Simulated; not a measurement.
# Sn2Lu2Au2, PBE with spin-orbit coupling: a self-consistent calculation at fixed positions

Program: an electronic-structure code (development build), plane waves with its own PAW datasets. The cell is strained, with displaced atoms. It was generated, and needn't be a real material.

## Input

Lengths are in Å, energies in eV and positions fractional. Keys for the starting density, mixing and convergence are left out.

```yaml
crystal:
  lattice:
    - [-3.231221, 6.542151, 3.337133]
    - [3.308505, 0.074827, 3.264762]
    - [3.394862, 3.358661, -0.01153]
  atoms:
    - { symbol: Sn, position: [0.984053, 0.965576, 0.093651] }
    - { symbol: Sn, position: [0.504313, 0.470175, 0.010126] }
    - { symbol: Lu, position: [0.256593, 0.782503, 0.466781] }
    - { symbol: Lu, position: [0.740779, 0.236739, 0.513323] }
    - { symbol: Au, position: [0.138371, 0.370231, 0.233049] }
    - { symbol: Au, position: [0.617387, 0.861289, 0.264397] }
kpoints:
  mp_grid: { grid: [3, 5, 5], shift: [0.5, 0.5, 0.5] }
magnetization:
  noncollinear: true
  spin_orbit: true
scf:
  occupations: { method: fermi_dirac }
hamiltonian:
  pseudopotentials: { kind: paw_fr }
  xc: pbe
basis:
  ecutwfc: 420
```

## Result

- Free energy: -67929.5452 eV per cell, -11321.5909 eV per atom (its zero depends on the PAW datasets)
- Energy extrapolated to zero smearing: -67929.5331 eV per cell
- Valence electrons: 116
- k-points at the start of the run: 38
- Spin: spinor wavefunctions, with every site's spin moment under 0.01 μB

Electrons near each atom are the smooth valence density's integral over a sphere (radii in Å: Sn 1.40, Lu 1.40, Au 1.40). The spheres may overlap, only waves up to 11 Å⁻¹ are summed, and the values aren't ionic charges.

| Atom | Electrons |
|---|---|
| Sn 1 | 12.35 |
| Sn 2 | 12.38 |
| Lu 3 | 22.96 |
| Lu 4 | 22.88 |
| Au 5 | 18.05 |
| Au 6 | 18.11 |

Long-wave Fourier components of the smooth valence density, as the integral over the cell of the density times exp(-iG·r), in electrons:

| h k l | d, Å | Re | Im |
|---|---|---|---|
| 1 0 0 | 7.593 | -3.99 | -0.03 |
| 0 1 1 | 4.037 | -1.84 | -6.45 |
| 1 0 1 | 4.014 | -4.30 | -4.71 |
| 0 1 0 | 3.934 | 4.97 | 0.47 |
| 0 0 1 | 3.873 | -20.2 | -36.5 |
| 1 1 1 | 3.855 | -20.9 | 26.0 |
| 2 0 0 | 3.796 | -20.1 | -26.8 |
| 1 -1 0 | 3.741 | -16.9 | 21.7 |
| 1 -1 -1 | 3.330 | 27.8 | 5.04 |
| 2 0 1 | 3.294 | 27.6 | -0.77 |
| 1 1 0 | 3.288 | 27.3 | 1.24 |
| 1 0 -1 | 3.072 | 7.58 | 1.77 |
| 2 1 1 | 3.045 | 4.34 | -2.93 |
| 2 -1 0 | 2.975 | 0.25 | -0.22 |

This state isn't known to be the ground state.
